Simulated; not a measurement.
# H2TbP2, PBE: a self-consistent calculation at fixed positions

Program: an electronic-structure code (development build), plane waves with its own PAW datasets. The cell is a known structure type with other elements put in, then strained and with its atoms displaced. It was generated, and needn't be a real material.

## Input

Lengths are in Å, energies in eV and positions fractional. Keys for the starting density, mixing and convergence are left out.

```yaml
crystal:
  lattice:
    - [0.048532, 3.625095, -0.033551]
    - [3.845959, 0.048532, -0.01579]
    - [1.966346, 1.877399, -4.605169]
  atoms:
    - { symbol: H, position: [0.647836, 0.224055, 0.519097] }
    - { symbol: H, position: [0.269545, 0.786116, 0.480937] }
    - { symbol: Tb, position: [0.039014, 0.947535, 0.974135] }
    - { symbol: P, position: [0.394791, 0.363483, 0.292268] }
    - { symbol: P, position: [0.567913, 0.542234, 0.777465] }
kpoints:
  mp_grid: { grid: [5, 5, 4], shift: [0.5, 0.5, 0.5] }
magnetization:
  spin_polarized: false
scf:
  occupations: { method: fermi_dirac }
  lower_state_search: "off"
hamiltonian:
  pseudopotentials: { kind: paw }
  xc: pbe
basis:
  ecutwfc: 420
```

## Result

- Free energy: -11481.9678 eV per cell, -2296.3936 eV per atom (its zero depends on the PAW datasets)
- Energy extrapolated to zero smearing: -11481.5993 eV per cell
- Valence electrons: 31
- k-points at the start of the run: 50
- Spin: not polarised

Electrons near each atom are the smooth valence density's integral over a sphere (radii in Å: H 0.66, Tb 1.40, P 1.39). The spheres may overlap, only waves up to 11 Å⁻¹ are summed, and the values aren't ionic charges.

| Atom | Electrons |
|---|---|
| H 1 | 0.59 |
| H 2 | 0.52 |
| Tb 3 | 17.05 |
| P 4 | 4.59 |
| P 5 | 4.62 |

Long-wave Fourier components of the smooth valence density, as its integral over the cell times exp(-iG·r), in electrons:

| h k l | d, Å | Re | Im |
|---|---|---|---|
| 0 0 1 | 4.580 | 12.9 | 2.55 |
| 0 1 1 | 3.555 | 9.02 | 6.04 |
| 0 1 0 | 3.535 | 8.69 | 3.02 |
| 1 0 1 | 3.390 | 10.9 | -0.76 |
| 1 0 0 | 3.349 | 7.99 | -3.67 |
| 1 1 1 | 2.672 | 11.4 | 2.77 |
| 1 -1 0 | 2.604 | 9.90 | -6.31 |
| 0 1 2 | 2.400 | 9.25 | 5.53 |
| 0 1 -1 | 2.382 | 9.86 | 2.10 |
| 1 0 2 | 2.356 | 10.8 | 0.18 |
| 1 1 2 | 2.327 | 8.49 | 3.95 |
| 1 0 -1 | 2.314 | 9.62 | -3.23 |
| 0 0 2 | 2.290 | 8.14 | 3.63 |
| 1 1 0 | 2.289 | 10.4 | 1.23 |

This state isn't known to be the ground state.
